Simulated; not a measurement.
# Zn6Bi4, r2SCAN: a self-consistent calculation at fixed positions

Program: an electronic-structure code (development build), plane waves with its own PAW datasets. The cell is a known structure type with other elements put in, at an estimated volume. It was generated, and needn't be a real material.

## Input

Lengths are in Å, energies in eV and positions fractional. Keys for the starting density, mixing and convergence are left out.

```yaml
crystal:
  lattice:
    - [6.389263, 0.0, 0.0]
    - [0.0, 6.389263, 0.0]
    - [0.0, 0.0, 6.389263]
  atoms:
    - { symbol: Zn, position: [0.0, 0.5, 0.5] }
    - { symbol: Zn, position: [0.0, 0.5, 0.0] }
    - { symbol: Zn, position: [0.5, 0.0, 0.5] }
    - { symbol: Zn, position: [0.0, 0.0, 0.5] }
    - { symbol: Zn, position: [0.5, 0.0, 0.0] }
    - { symbol: Zn, position: [0.5, 0.5, 0.0] }
    - { symbol: Bi, position: [0.25, 0.25, 0.25] }
    - { symbol: Bi, position: [0.25, 0.75, 0.75] }
    - { symbol: Bi, position: [0.75, 0.75, 0.25] }
    - { symbol: Bi, position: [0.75, 0.25, 0.75] }
kpoints:
  mp_grid: { grid: [3, 3, 3], shift: [0.0, 0.0, 0.0] }
magnetization:
  spin_polarized: false
scf:
  occupations: { method: fermi_dirac }
  lower_state_search: "off"
hamiltonian:
  pseudopotentials: { kind: paw }
  xc: r2scan
basis:
  ecutwfc: 500
```

## Result

- Free energy: -69595.4603 eV per cell, -6959.5460 eV per atom (its zero depends on the PAW datasets)
- Energy extrapolated to zero smearing: -69595.3828 eV per cell
- Valence electrons: 132
- k-points at the start of the run: 4
- Spin: not polarised

Electrons near each atom are the smooth valence density's integral over a sphere (radii in Å: Zn 1.40, Bi 1.40). The spheres may overlap, only waves up to 11 Å⁻¹ are summed, and the values aren't ionic charges.

| Atom | Electrons |
|---|---|
| Zn 1 | 11.16 |
| Zn 2 | 11.16 |
| Zn 3 | 11.16 |
| Zn 4 | 11.16 |
| Zn 5 | 11.16 |
| Zn 6 | 11.16 |
| Bi 7 | 13.00 |
| Bi 8 | 13.00 |
| Bi 9 | 13.00 |
| Bi 10 | 13.00 |

Long-wave Fourier components of the smooth valence density, as its integral over the cell times exp(-iG·r), in electrons:

| h k l | d, Å | Re | Im |
|---|---|---|---|
| 0 1 1 | 4.518 | -19.9 | 0.00 |
| 0 1 -1 | 4.518 | -19.9 | 0.00 |
| 1 0 1 | 4.518 | -19.9 | 0.00 |
| 1 0 -1 | 4.518 | -19.9 | 0.00 |
| 1 1 0 | 4.518 | -19.9 | 0.00 |
| 1 -1 0 | 4.518 | -19.9 | 0.00 |
| 1 1 1 | 3.689 | 0.00 | 38.4 |
| 1 1 -1 | 3.689 | 0.00 | -38.4 |
| 1 -1 1 | 3.689 | 0.00 | -38.4 |
| 1 -1 -1 | 3.689 | 0.00 | 38.4 |
| 0 0 2 | 3.195 | 18.5 | 0.00 |
| 0 2 0 | 3.195 | 18.5 | 0.00 |
| 2 0 0 | 3.195 | 18.5 | 0.00 |
| 1 1 2 | 2.608 | -15.5 | 0.00 |

This state isn't known to be the ground state.
